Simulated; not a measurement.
# Ho2O2, r2SCAN: a self-consistent calculation at fixed positions

Program: an electronic-structure code (development build), plane waves with its own PAW datasets. The cell is a known structure type with other elements put in, at an estimated volume. It was generated, and needn't be a real material.

## Input

Lengths are in Å, energies in eV and positions fractional. Keys for the starting density, mixing and convergence are left out.

```yaml
crystal:
  lattice:
    - [0.0, 5.124806, 5.124806]
    - [2.562403, 0.0, 2.562403]
    - [2.562403, 2.562403, 0.0]
  atoms:
    - { symbol: Ho, position: [0.0, 0.0, 0.0], spin: 4.0 }
    - { symbol: Ho, position: [0.5, 0.0, 0.0], spin: 4.0 }
    - { symbol: O, position: [0.25, 0.5, 0.5], spin: 0.0 }
    - { symbol: O, position: [0.75, 0.5, 0.5], spin: 0.0 }
kpoints:
  mp_grid: { grid: [3, 6, 6], shift: [0.0, 0.0, 0.0] }
magnetization:
  spin_polarized: true
scf:
  occupations: { method: fermi_dirac, width: 0.0169 }
hamiltonian:
  pseudopotentials: { kind: paw }
  xc: r2scan
basis:
  ecutwfc: 500
```

## Result

- Free energy: -23807.6967 eV per cell, -5951.9242 eV per atom (its zero depends on the PAW datasets)
- Energy extrapolated to zero smearing: -23807.6937 eV per cell
- Valence electrons: 54
- k-points at the start of the run: 56 (the crystal's symmetry wasn't imposed)
- Spin: collinear
- Total spin moment of the cell: about 6.7 μB

Electrons near each atom are the smooth valence density's integral over a sphere (radii in Å: Ho 1.40, O 0.95). The spheres may overlap, only waves up to 11 Å⁻¹ are summed, and the values aren't ionic charges. The spin moments are the program's own, from other spheres that don't overlap.

| Atom | Electrons | Spin moment, μB |
|---|---|---|
| Ho 1 | 18.91 | 3.35 |
| Ho 2 | 18.91 | 3.35 |
| O 3 | 5.62 | -0.03 |
| O 4 | 5.62 | -0.03 |

Long-wave Fourier components of the smooth valence density, as the integral over the cell of the density times exp(-iG·r), in electrons:

| h k l | d, Å | Re | Im |
|---|---|---|---|
| 0 0 1 | 2.959 | 18.0 | 0.00 |
| 0 1 0 | 2.959 | 18.0 | 0.00 |
| 2 0 0 | 2.959 | 18.0 | 0.00 |
| 2 1 1 | 2.959 | 18.0 | 0.00 |
| 0 1 1 | 2.562 | 32.3 | 0.00 |
| 2 0 1 | 2.562 | 32.3 | 0.00 |
| 2 1 0 | 2.562 | 32.3 | 0.00 |
| 0 1 -1 | 1.812 | 21.7 | 0.00 |
| 2 0 -1 | 1.812 | 21.7 | 0.00 |
| 2 1 2 | 1.812 | 21.7 | 0.00 |
| 2 2 1 | 1.812 | 21.7 | 0.00 |
| 2 -1 0 | 1.812 | 21.7 | 0.00 |
| 4 1 1 | 1.812 | 21.7 | 0.00 |
| 0 1 2 | 1.545 | 9.11 | 0.00 |

This state isn't known to be the ground state. An open f shell has many self-consistent states, and a run often ends in a higher one.
